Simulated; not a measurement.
# Sm2Rh4, PBEsol: a self-consistent calculation at fixed positions

Program: an electronic-structure code (development build), plane waves with its own PAW datasets. The cell is a slab in vacuum. It was generated, and needn't be a real material.

## Input

Lengths are in Å, energies in eV and positions fractional. Keys for the starting density, mixing and convergence are left out.

```yaml
crystal:
  lattice:
    - [5.416, 0.0, 0.0]
    - [2.723695, 4.539259, 0.0]
    - [0.0, 0.0, 21.04171137]
  atoms:
    - { symbol: Sm, position: [0.023066, 0.912003, 0.40395954] }
    - { symbol: Sm, position: [0.90585, 0.055712, 0.565679] }
    - { symbol: Rh, position: [0.481634, 0.377328, 0.4840051] }
    - { symbol: Rh, position: [0.010922, 0.471575, 0.4908823] }
    - { symbol: Rh, position: [0.460769, 0.967083, 0.50132693] }
    - { symbol: Rh, position: [0.260936, 0.376538, 0.59604046] }
kpoints:
  mp_grid: { grid: [4, 4, 1], shift: [0.0, 0.5, 0.0] }
magnetization:
  spin_polarized: false
scf:
  occupations: { method: fermi_dirac }
  lower_state_search: "off"
hamiltonian:
  pseudopotentials: { kind: paw }
  xc: pbesol
efield:
  axis: 3
  dipole_correction: true
basis:
  ecutwfc: 420
```

## Result

- Free energy: -41631.3583 eV per cell, -6938.5597 eV per atom (its zero depends on the PAW datasets)
- Energy extrapolated to zero smearing: -41630.4337 eV per cell
- Valence electrons: 100
- k-points at the start of the run: 8
- Spin: not polarised

Electrons near each atom are the smooth valence density's integral over a sphere (radii in Å: Sm 1.40, Rh 1.40). The spheres may overlap, only waves up to 11 Å⁻¹ are summed, and the values aren't ionic charges.

| Atom | Electrons |
|---|---|
| Sm 1 | 13.65 |
| Sm 2 | 13.74 |
| Rh 3 | 16.53 |
| Rh 4 | 16.36 |
| Rh 5 | 16.33 |
| Rh 6 | 16.12 |

Long-wave Fourier components of the smooth valence density, as its integral over the cell times exp(-iG·r), in electrons:

| h k l | d, Å | Re | Im |
|---|---|---|---|
| 0 0 1 | 21.042 | -91.7 | 4.46 |
| 0 0 2 | 10.521 | 70.1 | -7.42 |
| 0 0 3 | 7.014 | -43.5 | 7.78 |
| 0 0 4 | 5.260 | 20.8 | -5.28 |
| 1 1 0 | 4.658 | -4.22 | 21.1 |
| 1 0 0 | 4.644 | 7.04 | -14.8 |
| 1 1 1 | 4.548 | 2.11 | -24.8 |
| 1 1 -1 | 4.548 | 8.81 | -11.2 |
| 0 1 0 | 4.539 | 1.11 | -16.7 |
| 1 0 1 | 4.535 | -0.32 | 9.84 |
| 1 0 -1 | 4.535 | -8.41 | 15.2 |
| 0 1 1 | 4.437 | 8.95 | 10.7 |
| 0 1 -1 | 4.437 | -9.45 | 20.3 |
| 1 1 2 | 4.259 | -3.51 | 20.1 |

This state isn't known to be the ground state.
